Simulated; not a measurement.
# Li2Se, PBE: a self-consistent calculation at fixed positions

Program: an electronic-structure code (development build), plane waves with its own PAW datasets. The cell is a known structure type with other elements put in, at an estimated volume. It was generated, and needn't be a real material.

## Input

Lengths are in Å, energies in eV and positions fractional. Keys for the starting density, mixing and convergence are left out.

```yaml
crystal:
  lattice:
    - [0.0, 2.971405, 2.971405]
    - [2.971405, 0.0, 2.971405]
    - [2.971405, 2.971405, 0.0]
  atoms:
    - { symbol: Li, position: [0.25, 0.25, 0.25] }
    - { symbol: Li, position: [0.75, 0.75, 0.75] }
    - { symbol: Se, position: [0.0, 0.0, 0.0] }
kpoints:
  mp_grid: { grid: [5, 5, 5], shift: [0.0, 0.0, 0.0] }
magnetization:
  spin_polarized: false
scf:
  occupations: { method: fermi_dirac }
  lower_state_search: "off"
hamiltonian:
  pseudopotentials: { kind: paw }
  xc: pbe
basis:
  ecutwfc: 420
```

## Result

- Free energy: -5882.2580 eV per cell, -1960.7527 eV per atom (its zero depends on the PAW datasets)
- Energy extrapolated to zero smearing: -5882.2580 eV per cell
- Valence electrons: 22
- k-points at the start of the run: 10
- Spin: not polarised

Electrons near each atom are the smooth valence density's integral over a sphere (radii in Å: Li 1.40, Se 1.40). The spheres may overlap, only waves up to 11 Å⁻¹ are summed, and the values aren't ionic charges.

| Atom | Electrons |
|---|---|
| Li 1 | 2.85 |
| Li 2 | 2.85 |
| Se 3 | 15.22 |

Long-wave Fourier components of the smooth valence density, as its integral over the cell times exp(-iG·r), in electrons:

| h k l | d, Å | Re | Im |
|---|---|---|---|
| 1 1 1 | 3.431 | 11.9 | 0.00 |
| 0 0 1 | 3.431 | 11.9 | 0.00 |
| 0 1 0 | 3.431 | 11.9 | 0.00 |
| 1 0 0 | 3.431 | 11.9 | 0.00 |
| 0 1 1 | 2.971 | 7.20 | 0.00 |
| 1 0 1 | 2.971 | 7.20 | 0.00 |
| 1 1 0 | 2.971 | 7.20 | 0.00 |
| 0 1 -1 | 2.101 | 11.2 | 0.00 |
| 1 0 -1 | 2.101 | 11.2 | 0.00 |
| 1 1 2 | 2.101 | 11.2 | 0.00 |
| 1 2 1 | 2.101 | 11.2 | 0.00 |
| 1 -1 0 | 2.101 | 11.2 | 0.00 |
| 2 1 1 | 2.101 | 11.2 | 0.00 |
| 0 1 2 | 1.792 | 6.85 | 0.00 |

This state isn't known to be the ground state.
